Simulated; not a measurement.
# Pt2F8, a composed functional: a self-consistent calculation at fixed positions

Program: an electronic-structure code (development build), plane waves with its own PAW datasets. The cell is strained, with displaced atoms. It was generated, and needn't be a real material.

## Input

Lengths are in Å, energies in eV and positions fractional. Keys for the starting density, mixing and convergence are left out.

```yaml
crystal:
  lattice:
    - [0.186791, 4.462775, 3.025383]
    - [-0.109501, -4.502222, 3.089498]
    - [4.823947, 0.172753, -2.992558]
  atoms:
    - { symbol: Pt, position: [0.006831, 0.987019, 0.012226] }
    - { symbol: Pt, position: [0.730983, 0.25035, 0.514356] }
    - { symbol: F, position: [0.302246, 0.011152, 0.315349] }
    - { symbol: F, position: [0.702901, 0.958478, 0.672759] }
    - { symbol: F, position: [0.731781, 0.938343, 0.185145] }
    - { symbol: F, position: [0.727996, 0.527389, 0.809167] }
    - { symbol: F, position: [0.811163, 0.529361, 0.353558] }
    - { symbol: F, position: [0.176928, 0.427564, 0.676518] }
    - { symbol: F, position: [0.16722, 0.394171, 0.163265] }
    - { symbol: F, position: [0.253858, 0.024405, 0.830544] }
kpoints:
  mp_grid: { grid: [3, 3, 2], shift: [0, 0, 0] }
magnetization:
  spin_polarized: false
scf:
  occupations: { method: fermi_dirac }
hamiltonian:
  pseudopotentials: { kind: paw }
  xc:
    exchange: pbe
    correlation: pbe
    exx: { coeff: 0.395, omega: 0.163 }
basis:
  ecutwfc: 420
```

## Result

The hybrid ran on the mesh above. Its free energy and density were then corrected to a 4×4×4 mesh, by adding the change that a PBE run showed between the two meshes.

- Free energy: -31505.9898 eV per cell, -3150.5990 eV per atom (its zero depends on the PAW datasets)
- Valence electrons: 92
- k-points at the start of the run: 10
- Spin: not polarised

Electrons near each atom are the smooth valence density's integral over a sphere (radii in Å: Pt 1.40, F 0.96). The spheres may overlap, only waves up to 11 Å⁻¹ are summed, and the values aren't ionic charges.

| Atom | Electrons |
|---|---|
| Pt 1 | 17.38 |
| Pt 2 | 17.16 |
| F 3 | 6.78 |
| F 4 | 6.71 |
| F 5 | 6.78 |
| F 6 | 6.82 |
| F 7 | 6.66 |
| F 8 | 6.64 |
| F 9 | 6.75 |
| F 10 | 6.75 |

Long-wave Fourier components of the smooth valence density, as the integral over the cell of the density times exp(-iG·r), in electrons:

| h k l | d, Å | Re | Im |
|---|---|---|---|
| 0 0 1 | 4.854 | -1.00 | 0.88 |
| 1 0 0 | 4.564 | 14.8 | 13.9 |
| 0 1 -1 | 4.530 | 13.6 | 16.3 |
| 0 1 0 | 4.476 | 14.8 | -14.4 |
| 1 -1 0 | 4.475 | 2.22 | -2.88 |
| 1 0 -1 | 4.352 | 16.1 | -13.3 |
| 1 -1 1 | 3.402 | 26.6 | 0.99 |
| 1 -1 -1 | 3.189 | 24.9 | 0.45 |
| 1 1 -1 | 3.056 | 1.28 | -5.04 |
| 1 0 1 | 2.794 | 9.79 | -14.9 |
| 0 1 -2 | 2.748 | 11.3 | -6.20 |
| 0 1 1 | 2.712 | 11.8 | 6.99 |
| 1 0 -2 | 2.649 | 6.33 | 11.9 |
| 1 -2 1 | 2.631 | 8.47 | 3.54 |

This state isn't known to be the ground state.
